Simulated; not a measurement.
# MnCo, LDA: a self-consistent calculation at fixed positions

Program: an electronic-structure code (development build), plane waves with its own PAW datasets. The cell is a known structure type with other elements put in, at an estimated volume, with no exact symmetry. It was generated, and needn't be a real material.

## Input

Lengths are in Å, energies in eV and positions fractional. Keys for the starting density, mixing and convergence are left out.

```yaml
crystal:
  lattice:
    - [2.61580107, -0.0626912, -0.12513312]
    - [-1.39111641, 2.37523359, 0.04054019]
    - [0.06188004, -0.09622395, 4.20284576]
  atoms:
    - { symbol: Mn, position: [0.328200021, 0.672778678, 0.247035605], spin: 3.83, spin_axis: [0.01041, -0.84949, -0.5275] }
    - { symbol: Co, position: [0.653576792, 0.297731521, 0.766394453], spin: 2.56, spin_axis: [-0.81116, 0.25049, 0.52846] }
kpoints:
  mp_grid: { grid: [8, 8, 4], shift: [0.5, 0.0, 0.0] }
magnetization:
  noncollinear: true
  spin_orbit: false
scf:
  occupations: { method: fermi_dirac }
hamiltonian:
  pseudopotentials: { kind: paw }
  xc: lda
basis:
  ecutwfc: 420
```

## Result

The moments were held by a constraint that the input above leaves out: spin_locking {"lock_directions": true}.

- Free energy: -8903.0037 eV per cell, -4451.5019 eV per atom (its zero depends on the PAW datasets)
- Energy extrapolated to zero smearing: -8902.9430 eV per cell
- Valence electrons: 32
- k-points at the start of the run: 128
- Spin: spinor wavefunctions
- Total spin moment of the cell: about (-0.8, -0.5, 0.1) μB

Electrons near each atom are the smooth valence density's integral over a sphere (radii in Å: Mn 1.40, Co 1.39). The spheres may overlap, only waves up to 11 Å⁻¹ are summed, and the values aren't ionic charges. The spin moments are the program's own, under a smooth weight round each atom that overlaps its neighbours', so an atom can show some of a neighbour's spin and they needn't add up to the total.

| Atom | Electrons | Spin moment (x, y, z), μB |
|---|---|---|
| Mn 1 | 14.64 | 0.02, -0.70, -0.44 |
| Co 2 | 16.70 | -0.81, 0.25, 0.53 |

Long-wave Fourier components of the smooth valence density, as its integral over the cell times exp(-iG·r), in electrons:

| h k l | d, Å | Re | Im |
|---|---|---|---|
| 0 0 1 | 4.200 | 1.72 | 2.08 |
| 1 -1 0 | 2.342 | -11.5 | -1.34 |
| 0 1 0 | 2.340 | -7.19 | -2.68 |
| 1 0 0 | 2.226 | -9.77 | 1.28 |
| 0 0 2 | 2.100 | -17.5 | 1.74 |
| 0 1 -1 | 2.075 | -16.5 | -1.55 |
| 1 -1 -1 | 2.058 | -14.7 | 1.03 |
| 1 -1 1 | 2.034 | 13.1 | -2.36 |
| 0 1 1 | 2.014 | 15.3 | -0.14 |
| 1 0 -1 | 2.005 | 13.7 | 2.58 |
| 1 0 1 | 1.930 | -14.4 | -1.19 |
| 0 1 -2 | 1.591 | 3.17 | 2.44 |
| 1 -1 -2 | 1.574 | 6.25 | 1.98 |
| 1 0 -2 | 1.564 | 8.18 | -0.35 |
